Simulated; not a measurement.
# K2Cu2F6, a composed functional: a self-consistent calculation at fixed positions

Program: an electronic-structure code (development build), plane waves with its own PAW datasets. The cell is strained, with displaced atoms. It was generated, and needn't be a real material.

## Input

Lengths are in Å, energies in eV and positions fractional. Keys for the starting density, mixing and convergence are left out.

```yaml
crystal:
  lattice:
    - [-2.72502, 2.797934, 3.70185]
    - [2.916958, -2.776651, 3.829207]
    - [2.818648, 2.870279, -3.685967]
  atoms:
    - { symbol: K, position: [0.250637, 0.250178, 0.989805] }
    - { symbol: K, position: [0.755925, 0.750343, 0.003653] }
    - { symbol: Cu, position: [0.493494, 0.995317, 0.502443] }
    - { symbol: Cu, position: [0.007912, 0.50326, 0.505833] }
    - { symbol: F, position: [0.742871, 0.249508, 0.495449] }
    - { symbol: F, position: [0.251896, 0.759099, 0.491057] }
    - { symbol: F, position: [0.733748, 0.207671, 0.941326] }
    - { symbol: F, position: [0.215376, 0.267506, 0.495958] }
    - { symbol: F, position: [0.281156, 0.779628, 0.052998] }
    - { symbol: F, position: [0.773846, 0.726348, 0.499326] }
kpoints:
  mp_grid: { grid: [2, 2, 3], shift: [0, 0, 0] }
magnetization:
  spin_polarized: false
scf:
  occupations: { method: fermi_dirac }
hamiltonian:
  pseudopotentials: { kind: paw }
  xc:
    exchange: pbe
    correlation: pbe
    exx: { coeff: 0.316, omega: 0.244 }
basis:
  ecutwfc: 420
```

## Result

The hybrid ran on the mesh above. Its free energy and density were then corrected to a 4×4×5 mesh, by adding the change that a PBE run showed between the two meshes.

- Free energy: -21177.1861 eV per cell, -2117.7186 eV per atom (its zero depends on the PAW datasets)
- Valence electrons: 98
- k-points at the start of the run: 8
- Spin: not polarised

Electrons near each atom are the smooth valence density's integral over a sphere (radii in Å: K 1.40, Cu 1.40, F 0.96). The spheres may overlap, only waves up to 11 Å⁻¹ are summed, and the values aren't ionic charges.

| Atom | Electrons |
|---|---|
| K 1 | 7.84 |
| K 2 | 7.84 |
| Cu 3 | 19.80 |
| Cu 4 | 19.58 |
| F 5 | 6.78 |
| F 6 | 6.82 |
| F 7 | 6.79 |
| F 8 | 6.82 |
| F 9 | 6.78 |
| F 10 | 6.80 |

Long-wave Fourier components of the smooth valence density, as the integral over the cell of the density times exp(-iG·r), in electrons:

| h k l | d, Å | Re | Im |
|---|---|---|---|
| 0 1 0 | 4.672 | 1.59 | 0.88 |
| 1 0 0 | 4.536 | 0.33 | -1.30 |
| 0 1 -1 | 4.516 | -0.88 | -0.43 |
| 1 0 -1 | 4.451 | 0.47 | 0.90 |
| 0 0 1 | 4.096 | -32.6 | 0.59 |
| 1 -1 0 | 3.964 | -32.2 | 0.75 |
| 1 1 -1 | 3.762 | 31.5 | 2.14 |
| 1 -1 -1 | 2.864 | 28.6 | 1.15 |
| 1 -1 1 | 2.833 | 27.8 | 0.36 |
| 1 1 0 | 2.826 | -27.7 | -0.53 |
| 0 2 -1 | 2.773 | -27.0 | -2.18 |
| 1 1 -2 | 2.718 | -26.9 | -2.52 |
| 2 0 -1 | 2.687 | -26.7 | 1.67 |
| 0 1 1 | 2.486 | 6.69 | -0.58 |

This state isn't known to be the ground state.
